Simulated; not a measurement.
# VF3, LDA +U: a self-consistent calculation at fixed positions

Program: an electronic-structure code (development build), plane waves with its own PAW datasets. The cell is a known structure type with other elements put in, at an estimated volume. It was generated, and needn't be a real material.

## Input

Lengths are in Å, energies in eV and positions fractional. Keys for the starting density, mixing and convergence are left out.

```yaml
crystal:
  lattice:
    - [3.89118743, 0.0, 0.0]
    - [0.0, 3.89118743, 0.0]
    - [0.0, 0.0, 3.89118743]
  atoms:
    - { symbol: V, position: [0.0, 0.0, 0.0], spin: 2.0 }
    - { symbol: F, position: [0.5, 0.0, 0.0] }
    - { symbol: F, position: [0.0, 0.5, 0.0] }
    - { symbol: F, position: [0.0, 0.0, 0.5] }
kpoints:
  mp_grid: { grid: [5, 5, 5], shift: [0.0, 0.0, 0.0] }
magnetization:
  spin_polarized: true
scf:
  occupations: { method: fermi_dirac }
hamiltonian:
  pseudopotentials: { kind: paw }
  xc: lda
  hubbard:
    projectors: all-electron-ortho-atomic
    sites: [{ species: V, l: d, u_eff: 2.38 }]
basis:
  ecutwfc: 420
```

## Result

- Free energy: -5242.9179 eV per cell, -1310.7295 eV per atom (its zero depends on the PAW datasets)
- Energy extrapolated to zero smearing: -5242.9122 eV per cell
- Valence electrons: 34
- k-points at the start of the run: 63 (the crystal's symmetry wasn't imposed)
- Spin: collinear
- Total spin moment of the cell: about 2.0 μB

Electrons near each atom are the smooth valence density's integral over a sphere (radii in Å: V 1.40, F 0.96). The spheres may overlap, only waves up to 11 Å⁻¹ are summed, and the values aren't ionic charges. The spin moments are the program's own, from other spheres that don't overlap.

| Atom | Electrons | Spin moment, μB |
|---|---|---|
| V 1 | 12.79 | 1.53 |
| F 2 | 6.73 | 0.01 |
| F 3 | 6.73 | 0.01 |
| F 4 | 6.73 | 0.01 |

Eigenvalues of the Hubbard occupation matrices (spin up; spin down):

- V 1 3d: 0.15 0.20 0.20 0.98 0.98; 0.08 0.08 0.09 0.17 0.17

Long-wave Fourier components of the smooth valence density, as the integral over the cell of the density times exp(-iG·r), in electrons:

| h k l | d, Å | Re | Im |
|---|---|---|---|
| 0 0 1 | 3.891 | 15.5 | 0.00 |
| 0 1 0 | 3.891 | 15.5 | 0.00 |
| 1 0 0 | 3.891 | 15.5 | 0.00 |
| 0 1 1 | 2.752 | 2.52 | 0.00 |
| 0 1 -1 | 2.752 | 2.41 | 0.00 |
| 1 0 1 | 2.752 | 2.41 | 0.00 |
| 1 0 -1 | 2.752 | 2.52 | 0.00 |
| 1 1 0 | 2.752 | 2.41 | 0.00 |
| 1 -1 0 | 2.752 | 2.52 | 0.00 |
| 1 1 1 | 2.247 | -6.90 | 0.00 |
| 1 1 -1 | 2.247 | -6.90 | 0.00 |
| 1 -1 1 | 2.247 | -6.90 | 0.00 |
| 1 -1 -1 | 2.247 | -6.82 | 0.00 |
| 0 0 2 | 1.946 | 17.1 | 0.00 |

This state isn't known to be the ground state.
